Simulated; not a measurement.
# In, PBE: a self-consistent calculation at fixed positions

Program: an electronic-structure code (development build), plane waves with its own PAW datasets. The system is an isolated atom, molecule or cluster in a periodic box.

## Input

Lengths are in Å, energies in eV and positions fractional. Keys for the starting density, mixing and convergence are left out.

```yaml
crystal:
  lattice:
    - [8.606107, 0.0, 0.0]
    - [0.0, 9.075275, 0.0]
    - [0.0, 0.0, 11.241227]
  atoms:
    - { symbol: In, position: [0.914202, 0.28185, 0.590787] }
kpoints:
  mp_grid: { grid: [1, 1, 1], shift: [0.0, 0.0, 0.0] }
magnetization:
  spin_polarized: false
scf:
  occupations: { method: fermi_dirac, width: 0.0188 }
  lower_state_search: "off"
hamiltonian:
  pseudopotentials: { kind: paw }
  xc: pbe
basis:
  ecutwfc: 420
```

## Result

- Free energy: -5595.3315 eV per cell, -5595.3315 eV per atom (its zero depends on the PAW datasets)
- Energy extrapolated to zero smearing: -5595.3070 eV per cell
- Valence electrons: 13
- k-points at the start of the run: 1
- Spin: not polarised

Electrons near each atom are the smooth valence density's integral over a sphere (radii in Å: In 1.40). The spheres may overlap, only waves up to 11 Å⁻¹ are summed, and the values aren't ionic charges.

| Atom | Electrons |
|---|---|
| In 1 | 11.24 |

Long-wave Fourier components of the smooth valence density, as its integral over the cell times exp(-iG·r), in electrons:

| h k l | d, Å | Re | Im |
|---|---|---|---|
| 0 0 1 | 11.241 | -10.3 | 6.64 |
| 0 1 0 | 9.075 | -2.39 | -11.8 |
| 1 0 0 | 8.606 | 10.3 | 6.14 |
| 0 1 1 | 7.061 | 7.97 | 8.21 |
| 0 1 -1 | 7.061 | -4.14 | 10.7 |
| 1 0 1 | 6.833 | -11.4 | 0.36 |
| 1 0 -1 | 6.833 | -5.06 | -10.2 |
| 1 1 0 | 6.245 | 3.71 | -10.5 |
| 1 -1 0 | 6.245 | -7.51 | 8.24 |
| 0 0 2 | 5.621 | 4.43 | -9.67 |
| 1 1 1 | 5.459 | 2.44 | 10.4 |
| 1 1 -1 | 5.459 | -8.41 | 6.54 |
| 1 -1 1 | 5.459 | 1.79 | -10.5 |
| 1 -1 -1 | 5.459 | 10.3 | -2.75 |

This state isn't known to be the ground state.
